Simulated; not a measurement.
# BiCuB2Br6, r2SCAN with spin-orbit coupling: a self-consistent calculation at fixed positions

Program: an electronic-structure code (development build), plane waves with its own PAW datasets. The cell is a known structure type with other elements put in, then strained and with its atoms displaced. It was generated, and needn't be a real material.

## Input

Lengths are in Å, energies in eV and positions fractional. Keys for the starting density, mixing and convergence are left out.

```yaml
crystal:
  lattice:
    - [0.000126, 5.19243, 4.867477]
    - [4.899592, 0.114812, 4.75279]
    - [5.019781, 5.197932, -0.005377]
  atoms:
    - { symbol: Bi, position: [0.011714, 0.021195, 0.959519] }
    - { symbol: Cu, position: [0.476458, 0.509976, 0.49205] }
    - { symbol: B, position: [0.25842, 0.234939, 0.237932] }
    - { symbol: B, position: [0.731466, 0.745137, 0.8057] }
    - { symbol: Br, position: [0.27735, 0.725374, 0.240758] }
    - { symbol: Br, position: [0.240467, 0.739846, 0.75875] }
    - { symbol: Br, position: [0.755061, 0.248314, 0.755779] }
    - { symbol: Br, position: [0.74507, 0.247237, 0.261591] }
    - { symbol: Br, position: [0.220048, 0.27658, 0.753743] }
    - { symbol: Br, position: [0.750452, 0.720367, 0.247152] }
kpoints:
  mp_grid: { grid: [3, 3, 3], shift: [0.5, 0.0, 0.0] }
magnetization:
  noncollinear: true
  spin_orbit: true
scf:
  occupations: { method: fermi_dirac }
hamiltonian:
  pseudopotentials: { kind: paw_fr }
  xc: r2scan
basis:
  ecutwfc: 500
```

## Result

- Free energy: -36046.0948 eV per cell, -3604.6095 eV per atom (its zero depends on the PAW datasets)
- Energy extrapolated to zero smearing: -36046.0295 eV per cell
- Valence electrons: 82
- k-points at the start of the run: 14
- Spin: spinor wavefunctions, with every site's spin moment under 0.01 μB

Electrons near each atom are the smooth valence density's integral over a sphere (radii in Å: Bi 1.40, Cu 1.40, B 1.15, Br 1.40). The spheres may overlap, only waves up to 11 Å⁻¹ are summed, and the values aren't ionic charges.

| Atom | Electrons |
|---|---|
| Bi 1 | 13.35 |
| Cu 2 | 18.79 |
| B 3 | 1.74 |
| B 4 | 1.74 |
| Br 5 | 6.17 |
| Br 6 | 6.31 |
| Br 7 | 6.26 |
| Br 8 | 6.20 |
| Br 9 | 6.48 |
| Br 10 | 6.20 |

Long-wave Fourier components of the smooth valence density, as its integral over the cell times exp(-iG·r), in electrons:

| h k l | d, Å | Re | Im |
|---|---|---|---|
| 0 0 1 | 5.782 | -4.13 | 1.85 |
| 1 0 0 | 5.778 | -5.08 | -3.19 |
| 1 1 1 | 5.769 | -6.93 | -1.88 |
| 0 1 0 | 5.598 | -8.23 | -0.49 |
| 1 0 1 | 5.136 | 34.5 | 7.51 |
| 0 1 1 | 4.957 | 34.2 | 2.68 |
| 1 1 0 | 4.811 | 33.9 | -1.56 |
| 1 1 2 | 3.611 | 19.0 | 6.22 |
| 2 1 1 | 3.551 | 19.4 | 3.98 |
| 1 -1 0 | 3.524 | 19.3 | 5.61 |
| 1 0 -1 | 3.496 | 19.1 | -3.29 |
| 0 1 -1 | 3.472 | 19.0 | -4.50 |
| 1 2 1 | 3.410 | 19.7 | -0.27 |
| 2 1 2 | 3.101 | -6.18 | -3.14 |

A later search on this cell and these settings reached a state 2.4 meV per atom lower, so the state above isn't the ground state.
